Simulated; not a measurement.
# Ti4Se4, PBE: a self-consistent calculation at fixed positions

Program: an electronic-structure code (development build), plane waves with its own PAW datasets. The cell is strained, with displaced atoms. It was generated, and needn't be a real material.

## Input

Lengths are in Å, energies in eV and positions fractional. Keys for the starting density, mixing and convergence are left out.

```yaml
crystal:
  lattice:
    - [6.470858, -0.047257, 0.006137]
    - [-0.025552, 3.44768, 0.023767]
    - [0.005909, 0.042323, 6.224641]
  atoms:
    - { symbol: Ti, position: [0.988944, 0.205092, 0.852509] }
    - { symbol: Ti, position: [0.513496, 0.694407, 0.317337] }
    - { symbol: Ti, position: [0.500456, 0.223709, 0.706341] }
    - { symbol: Ti, position: [0.029493, 0.634516, 0.194055] }
    - { symbol: Se, position: [0.228844, 0.237772, 0.430908] }
    - { symbol: Se, position: [0.270491, 0.736981, 0.916143] }
    - { symbol: Se, position: [0.712086, 0.215051, 0.09774] }
    - { symbol: Se, position: [0.785838, 0.696127, 0.594299] }
kpoints:
  mp_grid: { grid: [3, 5, 3], shift: [0.0, 0.0, 0.5] }
magnetization:
  spin_polarized: false
scf:
  occupations: { method: fermi_dirac }
  lower_state_search: "off"
hamiltonian:
  pseudopotentials: { kind: paw }
  xc: pbe
basis:
  ecutwfc: 420
```

## Result

- Free energy: -31882.7812 eV per cell, -3985.3476 eV per atom (its zero depends on the PAW datasets)
- Energy extrapolated to zero smearing: -31882.7073 eV per cell
- Valence electrons: 112
- k-points at the start of the run: 23
- Spin: not polarised

Electrons near each atom are the smooth valence density's integral over a sphere (radii in Å: Ti 1.40, Se 1.40). The spheres may overlap, only waves up to 11 Å⁻¹ are summed, and the values aren't ionic charges.

| Atom | Electrons |
|---|---|
| Ti 1 | 11.21 |
| Ti 2 | 11.11 |
| Ti 3 | 11.07 |
| Ti 4 | 11.19 |
| Se 5 | 15.33 |
| Se 6 | 15.40 |
| Se 7 | 15.37 |
| Se 8 | 15.26 |

Long-wave Fourier components of the smooth valence density, as its integral over the cell times exp(-iG·r), in electrons:

| h k l | d, Å | Re | Im |
|---|---|---|---|
| 1 0 0 | 6.470 | -0.27 | -0.82 |
| 0 0 1 | 6.224 | 1.97 | 0.00 |
| 1 0 1 | 4.490 | 7.08 | -0.01 |
| 1 0 -1 | 4.481 | 7.43 | -0.35 |
| 0 1 0 | 3.447 | -6.03 | -2.53 |
| 2 0 0 | 3.235 | -12.2 | -3.53 |
| 0 0 2 | 3.112 | 1.70 | 1.39 |
| 1 -1 0 | 3.061 | -3.91 | -1.02 |
| 0 1 1 | 3.033 | 5.75 | 4.30 |
| 1 1 0 | 3.024 | -1.33 | 0.36 |
| 0 1 -1 | 2.998 | 1.66 | -6.65 |
| 2 0 1 | 2.873 | -9.86 | -3.64 |
| 2 0 -1 | 2.868 | 14.6 | -1.86 |
| 1 0 2 | 2.807 | 37.7 | -3.38 |

This state isn't known to be the ground state.
